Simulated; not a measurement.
# S4Tl2Ta, PBE: a self-consistent calculation at fixed positions

Program: an electronic-structure code (development build), plane waves with its own PAW datasets. The cell is a crystal's, with a point defect. It was generated, and needn't be a real material.

## Input

Lengths are in Å, energies in eV and positions fractional. Keys for the starting density, mixing and convergence are left out.

```yaml
crystal:
  lattice:
    - [-3.793839, 3.905841, 3.765677]
    - [3.805469, -3.893541, 3.765007]
    - [3.744004, 3.843705, -3.753377]
  atoms:
    - { symbol: S, position: [0.379749, 0.394298, 0.390624] }
    - { symbol: S, position: [0.689424, 0.954631, 0.006843] }
    - { symbol: S, position: [0.974301, 0.9609, 0.61846] }
    - { symbol: S, position: [0.002198, 0.607133, 0.012527] }
    - { symbol: Tl, position: [0.006111, 0.516859, 0.484971] }
    - { symbol: Tl, position: [0.49796, 0.016408, 0.461501] }
    - { symbol: Ta, position: [0.01709, 0.049018, 0.979045] }
kpoints:
  mp_grid: { grid: [4, 4, 4], shift: [0.5, 0.5, 0.0] }
magnetization:
  spin_polarized: false
scf:
  occupations: { method: gaussian, width: 0.0739 }
  lower_state_search: "off"
hamiltonian:
  pseudopotentials: { kind: paw }
  xc: pbe
total_charge: 2
basis:
  ecutwfc: 420
```

## Result

- Free energy: -36437.5581 eV per cell, -5205.3654 eV per atom (its zero depends on the PAW datasets)
- Energy extrapolated to zero smearing: -36437.5459 eV per cell
- Valence electrons: 61
- k-points at the start of the run: 32
- Spin: not polarised

Electrons near each atom are the smooth valence density's integral over a sphere (radii in Å: S 1.32, Tl 1.40, Ta 1.40). The spheres may overlap, only waves up to 11 Å⁻¹ are summed, and the values aren't ionic charges.

| Atom | Electrons |
|---|---|
| S 1 | 4.99 |
| S 2 | 5.31 |
| S 3 | 5.35 |
| S 4 | 4.80 |
| Tl 5 | 10.98 |
| Tl 6 | 10.97 |
| Ta 7 | 11.33 |

Long-wave Fourier components of the smooth valence density, as its integral over the cell times exp(-iG·r), in electrons:

| h k l | d, Å | Re | Im |
|---|---|---|---|
| 1 -1 0 | 5.443 | -5.30 | 2.01 |
| 1 0 0 | 5.409 | 14.0 | 0.27 |
| 0 1 -1 | 5.392 | 12.1 | -2.74 |
| 0 0 1 | 5.372 | -7.95 | -2.43 |
| 0 1 0 | 5.340 | 11.2 | -0.55 |
| 1 0 -1 | 5.323 | 13.9 | -2.08 |
| 1 -1 1 | 3.874 | 16.1 | 8.92 |
| 1 -1 -1 | 3.775 | 16.1 | 0.20 |
| 1 1 -1 | 3.765 | 14.0 | -9.66 |
| 2 -1 0 | 3.150 | 2.98 | -3.30 |
| 1 -2 1 | 3.146 | 7.91 | 13.6 |
| 1 0 1 | 3.126 | 6.23 | 8.28 |
| 0 1 -2 | 3.116 | 2.37 | 1.24 |
| 1 -2 0 | 3.109 | 7.50 | 8.92 |

This state isn't known to be the ground state.
